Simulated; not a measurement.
# H2Tl4, a composed functional: a self-consistent calculation at fixed positions

Program: an electronic-structure code (development build), plane waves with its own PAW datasets. The cell is a known structure type with other elements put in, then strained and with its atoms displaced. It was generated, and needn't be a real material.

## Input

Lengths are in Å, energies in eV and positions fractional. Keys for the starting density, mixing and convergence are left out.

```yaml
crystal:
  lattice:
    - [-0.002472, 0.006305, 5.387412]
    - [3.487703, -3.486111, 2.688017]
    - [3.473373, 3.469309, -2.691221]
  atoms:
    - { symbol: H, position: [0.239149, 0.994242, 0.99314] }
    - { symbol: H, position: [0.755513, 0.998663, 0.011234] }
    - { symbol: Tl, position: [0.656262, 0.502747, 0.816553] }
    - { symbol: Tl, position: [0.160222, 0.183009, 0.502404] }
    - { symbol: Tl, position: [0.331313, 0.491037, 0.166702] }
    - { symbol: Tl, position: [0.841287, 0.814427, 0.511469] }
kpoints:
  mp_grid: { grid: [3, 2, 3], shift: [0, 0, 0] }
magnetization:
  spin_polarized: false
scf:
  occupations: { method: gaussian, width: 0.0844 }
hamiltonian:
  pseudopotentials: { kind: paw }
  xc:
    exchange: pbe
    correlation: pbe
    exx: { coeff: 0.285, omega: 0.306 }
basis:
  ecutwfc: 420
```

## Result

The hybrid ran on the mesh above. Its free energy and density were then corrected to a 4×4×4 mesh, by adding the change that a PBE run showed between the two meshes.

- Free energy: -45821.4863 eV per cell, -7636.9144 eV per atom (its zero depends on the PAW datasets)
- Valence electrons: 54
- k-points at the start of the run: 10
- Spin: not polarised

Electrons near each atom are the smooth valence density's integral over a sphere (radii in Å: H 0.66, Tl 1.40). The spheres may overlap, only waves up to 11 Å⁻¹ are summed, and the values aren't ionic charges.

| Atom | Electrons |
|---|---|
| H 1 | 0.51 |
| H 2 | 0.51 |
| Tl 3 | 11.23 |
| Tl 4 | 11.23 |
| Tl 5 | 11.22 |
| Tl 6 | 11.23 |

Long-wave Fourier components of the smooth valence density, as its integral over the cell times exp(-iG·r), in electrons:

| h k l | d, Å | Re | Im |
|---|---|---|---|
| 0 1 0 | 4.934 | -10.1 | -0.28 |
| 0 0 1 | 4.911 | -9.04 | 1.32 |
| 1 0 0 | 4.266 | 0.40 | -0.42 |
| 1 0 -1 | 4.262 | 0.14 | -0.50 |
| 1 1 0 | 4.259 | -1.10 | 0.50 |
| 1 1 -1 | 4.256 | 0.47 | 0.44 |
| 0 1 -1 | 3.481 | -11.0 | -0.02 |
| 0 1 1 | 3.481 | -12.9 | -0.31 |
| 1 -1 0 | 2.702 | 18.9 | -0.02 |
| 1 -1 -1 | 2.701 | -18.2 | -0.17 |
| 1 2 0 | 2.697 | -17.5 | -0.58 |
| 1 2 -1 | 2.696 | 19.1 | 0.84 |
| 2 1 -1 | 2.694 | 23.0 | 0.97 |
| 1 0 1 | 2.694 | -18.8 | -0.77 |

This state isn't known to be the ground state.
